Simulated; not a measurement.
# GdBFe3, r2SCAN: a self-consistent calculation at fixed positions

Program: an electronic-structure code (development build), plane waves with its own PAW datasets. The cell is a known structure type with other elements put in, at an estimated volume. It was generated, and needn't be a real material.

## Input

Lengths are in Å, energies in eV and positions fractional. Keys for the starting density, mixing and convergence are left out.

```yaml
crystal:
  lattice:
    - [3.96391745, 0.0, 0.0]
    - [0.0, 3.96391745, 0.0]
    - [0.0, 0.0, 3.96391745]
  atoms:
    - { symbol: Gd, position: [0.0, 0.0, 0.0] }
    - { symbol: B, position: [0.5, 0.5, 0.5] }
    - { symbol: Fe, position: [0.0, 0.5, 0.5] }
    - { symbol: Fe, position: [0.5, 0.0, 0.5] }
    - { symbol: Fe, position: [0.5, 0.5, 0.0] }
kpoints:
  mp_grid: { grid: [5, 5, 5], shift: [0.5, 0.5, 0.5] }
magnetization:
  spin_polarized: false
scf:
  occupations: { method: fermi_dirac }
  lower_state_search: standard
hamiltonian:
  pseudopotentials: { kind: paw }
  xc: r2scan
basis:
  ecutwfc: 500
```

## Result

- Free energy: -22950.4099 eV per cell, -4590.0820 eV per atom (its zero depends on the PAW datasets)
- Energy extrapolated to zero smearing: -22950.2091 eV per cell
- Valence electrons: 69
- k-points at the start of the run: 63 (the crystal's symmetry wasn't imposed)
- Spin: not polarised

Electrons near each atom are the smooth valence density's integral over a sphere (radii in Å: Gd 1.40, B 1.15, Fe 1.40). The spheres may overlap, only waves up to 11 Å⁻¹ are summed, and the values aren't ionic charges.

| Atom | Electrons |
|---|---|
| Gd 1 | 16.11 |
| B 2 | 3.49 |
| Fe 3 | 16.13 |
| Fe 4 | 16.13 |
| Fe 5 | 16.13 |

Long-wave Fourier components of the smooth valence density, as its integral over the cell times exp(-iG·r), in electrons:

| h k l | d, Å | Re | Im |
|---|---|---|---|
| 0 0 1 | 3.964 | -2.17 | 0.00 |
| 0 1 0 | 3.964 | -2.17 | 0.00 |
| 1 0 0 | 3.964 | -2.17 | 0.00 |
| 0 1 1 | 2.803 | 0.12 | 0.00 |
| 0 1 -1 | 2.803 | 0.12 | 0.00 |
| 1 0 1 | 2.803 | 0.12 | 0.00 |
| 1 0 -1 | 2.803 | 0.12 | 0.00 |
| 1 1 0 | 2.803 | 0.12 | 0.00 |
| 1 -1 0 | 2.803 | 0.12 | 0.00 |
| 1 1 1 | 2.289 | 35.4 | 0.00 |
| 1 1 -1 | 2.289 | 35.4 | 0.00 |
| 1 -1 1 | 2.289 | 35.4 | 0.00 |
| 1 -1 -1 | 2.289 | 35.4 | 0.00 |
| 0 0 2 | 1.982 | 31.8 | 0.00 |

This state isn't known to be the ground state.
